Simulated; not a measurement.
# SrF6Cr, r2SCAN: a self-consistent calculation at fixed positions

Program: an electronic-structure code (development build), plane waves with its own PAW datasets. The cell is a known structure type with other elements put in, then strained and with its atoms displaced. It was generated, and needn't be a real material.

## Input

Lengths are in Å, energies in eV and positions fractional. Keys for the starting density, mixing and convergence are left out.

```yaml
crystal:
  lattice:
    - [3.714033, 2.162875, 2.456689]
    - [-3.631104, 2.164802, 2.327253]
    - [0.043134, -4.188337, 2.26807]
  atoms:
    - { symbol: Sr, position: [0.497893, 0.499981, 0.492696] }
    - { symbol: F, position: [0.257029, 0.895282, 0.255337] }
    - { symbol: F, position: [0.259564, 0.256194, 0.898634] }
    - { symbol: F, position: [0.894677, 0.262712, 0.259095] }
    - { symbol: F, position: [0.736287, 0.098879, 0.741283] }
    - { symbol: F, position: [0.115585, 0.736258, 0.735538] }
    - { symbol: F, position: [0.74224, 0.748239, 0.112679] }
    - { symbol: Cr, position: [0.998659, 0.991671, 0.99475] }
kpoints:
  mp_grid: { grid: [4, 4, 4], shift: [0.5, 0.0, 0.5] }
magnetization:
  spin_polarized: false
scf:
  occupations: { method: fermi_dirac }
  lower_state_search: "off"
hamiltonian:
  pseudopotentials: { kind: paw }
  xc: r2scan
basis:
  ecutwfc: 500
```

## Result

- Free energy: -11803.8163 eV per cell, -1475.4770 eV per atom (its zero depends on the PAW datasets)
- Energy extrapolated to zero smearing: -11803.6449 eV per cell
- Valence electrons: 66
- k-points at the start of the run: 32
- Spin: not polarised

Electrons near each atom are the smooth valence density's integral over a sphere (radii in Å: Sr 1.40, F 0.96, Cr 1.40). The spheres may overlap, only waves up to 11 Å⁻¹ are summed, and the values aren't ionic charges.

| Atom | Electrons |
|---|---|
| Sr 1 | 7.85 |
| F 2 | 6.74 |
| F 3 | 6.73 |
| F 4 | 6.74 |
| F 5 | 6.73 |
| F 6 | 6.75 |
| F 7 | 6.74 |
| Cr 8 | 15.23 |

Long-wave Fourier components of the smooth valence density, as its integral over the cell times exp(-iG·r), in electrons:

| h k l | d, Å | Re | Im |
|---|---|---|---|
| 1 0 0 | 4.840 | 12.9 | -0.33 |
| 0 1 0 | 4.695 | 13.4 | 0.75 |
| 0 0 1 | 4.627 | 13.0 | -0.33 |
| 1 -1 0 | 3.671 | 11.5 | 0.02 |
| 0 1 -1 | 3.669 | 12.4 | -0.46 |
| 1 0 -1 | 3.664 | 11.4 | -0.14 |
| 1 1 0 | 3.133 | 15.5 | 0.90 |
| 1 0 1 | 3.096 | 15.9 | -0.07 |
| 0 1 1 | 3.017 | 15.6 | 0.63 |
| 1 1 -1 | 2.938 | 13.7 | 0.15 |
| 1 -1 1 | 2.910 | 13.4 | -0.85 |
| 1 -1 -1 | 2.842 | 14.0 | 0.11 |
| 2 0 0 | 2.420 | -5.95 | -0.18 |
| 1 1 1 | 2.348 | -19.5 | 0.64 |

This state isn't known to be the ground state.
